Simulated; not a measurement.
# Ru4Lu4Ga4, PBE: a self-consistent calculation at fixed positions

Program: an electronic-structure code (development build), plane waves with its own PAW datasets. The cell is a known structure type with other elements put in, at an estimated volume. It was generated, and needn't be a real material.

## Input

Lengths are in Å, energies in eV and positions fractional. Keys for the starting density, mixing and convergence are left out.

```yaml
crystal:
  lattice:
    - [6.740663, 0.0, 0.0]
    - [0.0, 4.191596, 0.0]
    - [0.0, 0.0, 7.538578]
  atoms:
    - { symbol: Ru, position: [0.34135, 0.25, 0.43765] }
    - { symbol: Ru, position: [0.15865, 0.75, 0.93765] }
    - { symbol: Ru, position: [0.84135, 0.25, 0.06235] }
    - { symbol: Ru, position: [0.65865, 0.75, 0.56235] }
    - { symbol: Lu, position: [0.99114, 0.25, 0.6864] }
    - { symbol: Lu, position: [0.50886, 0.75, 0.1864] }
    - { symbol: Lu, position: [0.49114, 0.25, 0.8136] }
    - { symbol: Lu, position: [0.00886, 0.75, 0.3136] }
    - { symbol: Ga, position: [0.206, 0.25, 0.1151] }
    - { symbol: Ga, position: [0.294, 0.75, 0.6151] }
    - { symbol: Ga, position: [0.706, 0.25, 0.3849] }
    - { symbol: Ga, position: [0.794, 0.75, 0.8849] }
kpoints:
  mp_grid: { grid: [3, 4, 3], shift: [0.0, 0.0, 0.5] }
magnetization:
  spin_polarized: false
scf:
  occupations: { method: methfessel_paxton, width: 0.0125 }
  lower_state_search: "off"
hamiltonian:
  pseudopotentials: { kind: paw }
  xc: pbe
basis:
  ecutwfc: 420
```

## Result

- Free energy: -97582.4130 eV per cell, -8131.8678 eV per atom (its zero depends on the PAW datasets)
- Energy extrapolated to zero smearing: -97582.4131 eV per cell
- Valence electrons: 216
- k-points at the start of the run: 12
- Spin: not polarised

Electrons near each atom are the smooth valence density's integral over a sphere (radii in Å: Ru 1.40, Lu 1.40, Ga 1.40). The spheres may overlap, only waves up to 11 Å⁻¹ are summed, and the values aren't ionic charges.

| Atom | Electrons |
|---|---|
| Ru 1 | 15.30 |
| Ru 2 | 15.30 |
| Ru 3 | 15.30 |
| Ru 4 | 15.30 |
| Lu 5 | 22.92 |
| Lu 6 | 22.92 |
| Lu 7 | 22.92 |
| Lu 8 | 22.92 |
| Ga 9 | 12.52 |
| Ga 10 | 12.52 |
| Ga 11 | 12.52 |
| Ga 12 | 12.52 |

Long-wave Fourier components of the smooth valence density, as its integral over the cell times exp(-iG·r), in electrons:

| h k l | d, Å | Re | Im |
|---|---|---|---|
| 1 0 1 | 5.025 | 2.63 | 0.00 |
| 1 0 -1 | 5.025 | 2.63 | 0.00 |
| 0 0 2 | 3.769 | -16.0 | 0.00 |
| 0 1 1 | 3.663 | 26.3 | 0.00 |
| 0 1 -1 | 3.663 | -26.3 | 0.00 |
| 2 0 0 | 3.370 | 22.1 | 0.00 |
| 1 0 2 | 3.290 | -8.70 | 0.00 |
| 1 0 -2 | 3.290 | 8.70 | 0.00 |
| 1 1 1 | 3.219 | 3.26 | 0.00 |
| 1 1 -1 | 3.219 | 3.26 | 0.00 |
| 1 -1 1 | 3.219 | -3.26 | 0.00 |
| 1 -1 -1 | 3.219 | -3.26 | 0.00 |
| 2 0 1 | 3.077 | -6.26 | 0.00 |
| 2 0 -1 | 3.077 | 6.26 | 0.00 |

This state isn't known to be the ground state.
